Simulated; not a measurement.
# F6Rb2Th, PBE: a self-consistent calculation at fixed positions

Program: an electronic-structure code (development build), plane waves with its own PAW datasets. The cell is strained, with displaced atoms. It was generated, and needn't be a real material.

## Input

Lengths are in Å, energies in eV and positions fractional. Keys for the starting density, mixing and convergence are left out.

```yaml
crystal:
  lattice:
    - [3.41816, 5.907952, -0.037463]
    - [-3.5657, 5.993134, -0.004531]
    - [-0.018413, -0.013556, 3.782386]
  atoms:
    - { symbol: F, position: [0.202588, 0.767837, 0.42095] }
    - { symbol: F, position: [0.766859, 0.035066, 0.518627] }
    - { symbol: F, position: [0.997528, 0.225283, 0.525545] }
    - { symbol: Rb, position: [0.325763, 0.302902, 0.4895] }
    - { symbol: Rb, position: [0.662697, 0.651904, 0.521777] }
    - { symbol: F, position: [0.619839, 0.362792, 0.983962] }
    - { symbol: F, position: [0.447925, 0.031145, 0.999644] }
    - { symbol: F, position: [0.979987, 0.613548, 0.013705] }
    - { symbol: Th, position: [0.943328, 0.013077, 0.968588] }
kpoints:
  mp_grid: { grid: [3, 3, 5], shift: [0.5, 0.5, 0.5] }
magnetization:
  spin_polarized: false
scf:
  occupations: { method: fermi_dirac }
  lower_state_search: "off"
hamiltonian:
  pseudopotentials: { kind: paw }
  xc: pbe
basis:
  ecutwfc: 420
```

## Result

- Free energy: -24631.5039 eV per cell, -2736.8338 eV per atom (its zero depends on the PAW datasets)
- Energy extrapolated to zero smearing: -24631.5039 eV per cell
- Valence electrons: 72
- k-points at the start of the run: 23
- Spin: not polarised

Electrons near each atom are the smooth valence density's integral over a sphere (radii in Å: F 0.96, Rb 1.40, Th 1.40). The spheres may overlap, only waves up to 11 Å⁻¹ are summed, and the values aren't ionic charges.

| Atom | Electrons |
|---|---|
| F 1 | 6.68 |
| F 2 | 6.83 |
| F 3 | 6.71 |
| Rb 4 | 7.55 |
| Rb 5 | 7.49 |
| F 6 | 6.69 |
| F 7 | 6.68 |
| F 8 | 6.66 |
| Th 9 | 8.52 |

Long-wave Fourier components of the smooth valence density, as its integral over the cell times exp(-iG·r), in electrons:

| h k l | d, Å | Re | Im |
|---|---|---|---|
| 0 1 0 | 6.088 | 7.32 | -5.05 |
| 1 0 0 | 5.958 | 5.56 | 6.17 |
| 1 1 0 | 5.949 | 4.44 | 5.43 |
| 0 0 1 | 3.782 | -4.36 | 0.33 |
| 1 -1 0 | 3.491 | -0.30 | -3.03 |
| 1 2 0 | 3.486 | 3.60 | 2.70 |
| 2 1 0 | 3.413 | 7.40 | 5.30 |
| 0 1 1 | 3.220 | 2.89 | 1.48 |
| 1 0 -1 | 3.211 | 1.50 | 3.74 |
| 0 1 -1 | 3.206 | -4.86 | -0.70 |
| 1 1 -1 | 3.202 | -5.10 | 4.95 |
| 1 1 1 | 3.181 | -2.07 | 3.77 |
| 1 0 1 | 3.176 | -8.04 | 3.46 |
| 0 2 0 | 3.044 | -1.45 | -7.02 |

This state isn't known to be the ground state.
